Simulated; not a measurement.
# Ir3Ca, PBE with spin-orbit coupling: a self-consistent calculation at fixed positions

Program: an electronic-structure code (development build), plane waves with its own PAW datasets. The cell is a known structure type with other elements put in, then strained and with its atoms displaced. It was generated, and needn't be a real material.

## Input

Lengths are in Å, energies in eV and positions fractional. Keys for the starting density, mixing and convergence are left out.

```yaml
crystal:
  lattice:
    - [4.140946, -0.0654, -0.031703]
    - [-0.0654, 4.217334, 0.033193]
    - [-0.031703, 0.033193, 4.123947]
  atoms:
    - { symbol: Ir, position: [0.007002, 0.495012, 0.474681] }
    - { symbol: Ir, position: [0.512822, 0.975961, 0.47954] }
    - { symbol: Ir, position: [0.504976, 0.493491, 0.005934] }
    - { symbol: Ca, position: [0.026452, 0.989923, 0.006053] }
kpoints:
  mp_grid: { grid: [4, 4, 5], shift: [0.5, 0.0, 0.5] }
magnetization:
  noncollinear: true
  spin_orbit: true
scf:
  occupations: { method: fermi_dirac, width: 0.1068 }
hamiltonian:
  pseudopotentials: { kind: paw_fr }
  xc: pbe
basis:
  ecutwfc: 420
```

## Result

- Free energy: -37717.7485 eV per cell, -9429.4371 eV per atom (its zero depends on the PAW datasets)
- Energy extrapolated to zero smearing: -37717.6704 eV per cell
- Valence electrons: 61
- k-points at the start of the run: 40
- Spin: spinor wavefunctions, with every site's spin moment under 0.01 μB

Electrons near each atom are the smooth valence density's integral over a sphere (radii in Å: Ir 1.40, Ca 1.40). The spheres may overlap, only waves up to 11 Å⁻¹ are summed, and the values aren't ionic charges.

| Atom | Electrons |
|---|---|
| Ir 1 | 15.74 |
| Ir 2 | 15.74 |
| Ir 3 | 15.74 |
| Ca 4 | 8.86 |

Long-wave Fourier components of the smooth valence density, as its integral over the cell times exp(-iG·r), in electrons:

| h k l | d, Å | Re | Im |
|---|---|---|---|
| 0 1 0 | 4.215 | -5.67 | 1.47 |
| 1 0 0 | 4.139 | -5.55 | -0.34 |
| 0 0 1 | 4.123 | -5.22 | -4.38 |
| 1 -1 0 | 3.000 | -4.13 | 1.02 |
| 0 1 1 | 2.971 | -4.00 | -0.74 |
| 1 0 -1 | 2.943 | -4.20 | -0.84 |
| 0 1 -1 | 2.925 | -4.20 | -1.66 |
| 1 1 0 | 2.909 | -4.11 | -1.04 |
| 1 0 1 | 2.900 | -4.12 | -1.10 |
| 1 -1 -1 | 2.452 | 27.3 | -5.73 |
| 1 -1 1 | 2.401 | 27.0 | -2.16 |
| 1 1 1 | 2.377 | 26.6 | 1.75 |
| 1 1 -1 | 2.377 | 26.8 | -1.66 |
| 0 2 0 | 2.108 | 22.1 | 3.27 |

This state isn't known to be the ground state.
